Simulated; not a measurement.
# Ga4Dy4Ho4, r2SCAN: a self-consistent calculation at fixed positions

Program: an electronic-structure code (development build), plane waves with its own PAW datasets. The cell is a known structure type with other elements put in, then strained and with its atoms displaced. It was generated, and needn't be a real material.

## Input

Lengths are in Å, energies in eV and positions fractional. Keys for the starting density, mixing and convergence are left out.

```yaml
crystal:
  lattice:
    - [7.368433, 0.003729, -0.033345]
    - [0.002333, 4.639483, 0.003222]
    - [-0.035869, 0.005539, 8.024554]
  atoms:
    - { symbol: Ga, position: [0.205703, 0.262885, 0.099755] }
    - { symbol: Ga, position: [0.300958, 0.754277, 0.592162] }
    - { symbol: Ga, position: [0.698595, 0.224915, 0.401359] }
    - { symbol: Ga, position: [0.804466, 0.761737, 0.899331] }
    - { symbol: Dy, position: [0.986619, 0.230386, 0.707857] }
    - { symbol: Dy, position: [0.492536, 0.751937, 0.202267] }
    - { symbol: Dy, position: [0.509831, 0.256633, 0.786903] }
    - { symbol: Dy, position: [0.037992, 0.744538, 0.316867] }
    - { symbol: Ho, position: [0.313124, 0.240608, 0.428371] }
    - { symbol: Ho, position: [0.198536, 0.770871, 0.912139] }
    - { symbol: Ho, position: [0.811453, 0.240771, 0.08623] }
    - { symbol: Ho, position: [0.698495, 0.783248, 0.585426] }
kpoints:
  mp_grid: { grid: [3, 4, 3], shift: [0.0, 0.5, 0.0] }
magnetization:
  spin_polarized: false
scf:
  occupations: { method: fermi_dirac, width: 0.0756 }
hamiltonian:
  pseudopotentials: { kind: paw }
  xc: r2scan
basis:
  ecutwfc: 500
```

## Result

- Free energy: -102929.5961 eV per cell, -8577.4663 eV per atom (its zero depends on the PAW datasets)
- Energy extrapolated to zero smearing: -102928.7283 eV per cell
- Valence electrons: 216
- k-points at the start of the run: 18
- Spin: not polarised

Electrons near each atom are the smooth valence density's integral over a sphere (radii in Å: Ga 1.40, Dy 1.40, Ho 1.40). The spheres may overlap, only waves up to 11 Å⁻¹ are summed, and the values aren't ionic charges.

| Atom | Electrons |
|---|---|
| Ga 1 | 12.30 |
| Ga 2 | 12.40 |
| Ga 3 | 12.35 |
| Ga 4 | 12.34 |
| Dy 5 | 17.90 |
| Dy 6 | 17.87 |
| Dy 7 | 17.88 |
| Dy 8 | 17.89 |
| Ho 9 | 19.23 |
| Ho 10 | 19.12 |
| Ho 11 | 19.09 |
| Ho 12 | 19.21 |

Long-wave Fourier components of the smooth valence density, as its integral over the cell times exp(-iG·r), in electrons:

| h k l | d, Å | Re | Im |
|---|---|---|---|
| 0 0 1 | 8.024 | -4.11 | 2.60 |
| 1 0 0 | 7.368 | -0.99 | -2.69 |
| 1 0 -1 | 5.452 | 19.4 | 0.19 |
| 1 0 1 | 5.403 | 7.78 | 2.50 |
| 0 1 0 | 4.639 | 10.7 | -0.20 |
| 0 1 1 | 4.019 | -1.78 | 2.70 |
| 0 1 -1 | 4.014 | -4.56 | -4.39 |
| 0 0 2 | 4.012 | -2.51 | 0.82 |
| 1 1 0 | 3.928 | 7.27 | 4.78 |
| 1 -1 0 | 3.924 | -5.73 | 3.67 |
| 2 0 0 | 3.684 | -23.8 | -0.46 |
| 1 0 -2 | 3.537 | -13.4 | -5.81 |
| 1 -1 -1 | 3.534 | -16.0 | -4.18 |
| 1 1 -1 | 3.533 | 19.5 | -7.31 |

This state isn't known to be the ground state.
